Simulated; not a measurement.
# FeCoPtCr, LDA: a self-consistent calculation at fixed positions

Program: an electronic-structure code (development build), plane waves with its own PAW datasets. The cell is a known structure type with other elements put in, at an estimated volume. It was generated, and needn't be a real material.

## Input

Lengths are in Å, energies in eV and positions fractional. Keys for the starting density, mixing and convergence are left out.

```yaml
crystal:
  lattice:
    - [3.66359561, 0.0, 0.0]
    - [0.0, 3.66359561, 0.0]
    - [0.0, 0.0, 3.66359561]
  atoms:
    - { symbol: Fe, position: [0.0, 0.0, 0.0], spin: 3.45, spin_axis: [-0.00068, 0.65992, -0.75134] }
    - { symbol: Co, position: [0.0, 0.5, 0.5], spin: 2.59, spin_axis: [-0.04159, -0.97989, -0.19514] }
    - { symbol: Pt, position: [0.5, 0.0, 0.5] }
    - { symbol: Cr, position: [0.5, 0.5, 0.0], spin: 2.59, spin_axis: [0.04227, 0.31998, 0.94648] }
kpoints:
  mp_grid: { grid: [5, 5, 5], shift: [0.0, 0.0, 0.0] }
magnetization:
  noncollinear: true
  spin_orbit: false
scf:
  occupations: { method: fermi_dirac }
hamiltonian:
  pseudopotentials: { kind: paw }
  xc: lda
basis:
  ecutwfc: 420
```

## Result

The moments were held by a constraint that the input above leaves out: spin_locking {"lock_directions": true}.

- Free energy: -25050.9944 eV per cell, -6262.7486 eV per atom (its zero depends on the PAW datasets)
- Energy extrapolated to zero smearing: -25050.9088 eV per cell
- Valence electrons: 65
- k-points at the start of the run: 27
- Spin: spinor wavefunctions
- Total spin moment of the cell: about (0.1, 1.8, 0.1) μB

Electrons near each atom are the smooth valence density's integral over a sphere (radii in Å: Fe 1.40, Co 1.39, Pt 1.40, Cr 1.40). The spheres may overlap, only waves up to 11 Å⁻¹ are summed, and the values aren't ionic charges. The spin moments are the program's own, under a smooth weight round each atom that overlaps its neighbours', so an atom can show some of a neighbour's spin and they needn't add up to the total.

| Atom | Electrons | Spin moment (x, y, z), μB |
|---|---|---|
| Fe 1 | 16.02 | 0.00, 1.24, -1.38 |
| Co 2 | 17.08 | 0.00, -0.01, 0.00 |
| Pt 3 | 17.34 | 0.00, 0.05, -0.04 |
| Cr 4 | 13.73 | 0.07, 0.50, 1.45 |

Long-wave Fourier components of the smooth valence density, as its integral over the cell times exp(-iG·r), in electrons:

| h k l | d, Å | Re | Im |
|---|---|---|---|
| 0 0 1 | 3.664 | -3.28 | 0.00 |
| 0 1 0 | 3.664 | 0.95 | 0.00 |
| 1 0 0 | 3.664 | 3.22 | 0.00 |
| 0 1 1 | 2.591 | 4.33 | 0.00 |
| 0 1 -1 | 2.591 | 4.33 | 0.00 |
| 1 0 1 | 2.591 | -0.32 | 0.00 |
| 1 0 -1 | 2.591 | -0.32 | 0.00 |
| 1 1 0 | 2.591 | -2.06 | 0.00 |
| 1 -1 0 | 2.591 | -2.06 | 0.00 |
| 1 1 1 | 2.115 | 32.7 | 0.00 |
| 1 1 -1 | 2.115 | 32.7 | 0.00 |
| 1 -1 1 | 2.115 | 32.7 | 0.00 |
| 1 -1 -1 | 2.115 | 32.7 | 0.00 |
| 0 0 2 | 1.832 | 27.7 | 0.00 |
